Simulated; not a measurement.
# Tb4Tl2, PBE +U: a self-consistent calculation at fixed positions

Program: an electronic-structure code (development build), plane waves with its own PAW datasets. The cell matches entry 1527905 of the Crystallography Open Database, at 0.966 times its volume per atom.

## Input

Lengths are in Å, energies in eV and positions fractional. Keys for the starting density, mixing and convergence are left out.

```yaml
crystal:
  lattice:
    - [5.30338466, 0.0, 0.0]
    - [-2.65169233, 4.59286951, 0.0]
    - [0.0, 0.0, 6.61712151]
  atoms:
    - { symbol: Tb, position: [0.0, 0.0, 0.0], spin: 6.0 }
    - { symbol: Tb, position: [0.0, 0.0, 0.5], spin: 6.0 }
    - { symbol: Tl, position: [0.3333, 0.6667, 0.25] }
    - { symbol: Tl, position: [0.6666, 0.3333, 0.75] }
    - { symbol: Tb, position: [0.3333, 0.6667, 0.75], spin: 6.0 }
    - { symbol: Tb, position: [0.6666, 0.3333, 0.25], spin: 6.0 }
kpoints:
  mp_grid: { grid: [4, 4, 3], shift: [0.0, 0.0, 0.5] }
magnetization:
  spin_polarized: true
scf:
  occupations: { method: fermi_dirac }
hamiltonian:
  pseudopotentials: { kind: paw }
  xc: pbe
  hubbard:
    projectors: all-electron-ortho-atomic
    sites: [{ species: Tb, l: f, u_eff: 2.49 }]
basis:
  ecutwfc: 420
```

## Result

- Free energy: -62663.7819 eV per cell, -10443.9636 eV per atom (its zero depends on the PAW datasets)
- Energy extrapolated to zero smearing: -62663.6689 eV per cell
- Valence electrons: 102
- k-points at the start of the run: 14
- Spin: collinear
- Total spin moment of the cell: about 25.6 μB

Electrons near each atom are the smooth valence density's integral over a sphere (radii in Å: Tb 1.40, Tl 1.40). The spheres may overlap, only waves up to 11 Å⁻¹ are summed, and the values aren't ionic charges. The spin moments are the program's own, from other spheres that don't overlap.

| Atom | Electrons | Spin moment, μB |
|---|---|---|
| Tb 1 | 16.75 | 6.27 |
| Tb 2 | 16.75 | 6.27 |
| Tl 3 | 11.49 | -0.04 |
| Tl 4 | 11.49 | -0.04 |
| Tb 5 | 16.76 | 6.13 |
| Tb 6 | 16.76 | 6.13 |

Long-wave Fourier components of the smooth valence density, as its integral over the cell times exp(-iG·r), in electrons:

| h k l | d, Å | Re | Im |
|---|---|---|---|
| 0 1 0 | 4.593 | 5.05 | 0.00 |
| 1 0 0 | 4.593 | 5.03 | -0.01 |
| 1 -1 0 | 4.593 | 5.03 | -0.01 |
| 0 1 1 | 3.773 | -8.30 | 0.00 |
| 0 1 -1 | 3.773 | 8.30 | 0.00 |
| 1 0 1 | 3.773 | 8.31 | 0.00 |
| 1 0 -1 | 3.773 | -8.31 | 0.00 |
| 1 -1 1 | 3.773 | -8.31 | 0.00 |
| 1 -1 -1 | 3.773 | 8.31 | 0.00 |
| 0 0 2 | 3.309 | -15.4 | 0.00 |
| 0 1 2 | 2.684 | 37.3 | 0.00 |
| 0 1 -2 | 2.684 | 37.3 | 0.00 |
| 1 0 2 | 2.684 | 37.3 | 0.01 |
| 1 0 -2 | 2.684 | 37.3 | 0.01 |

This state isn't known to be the ground state. An open f shell has many self-consistent states, and a run often ends in a higher one.
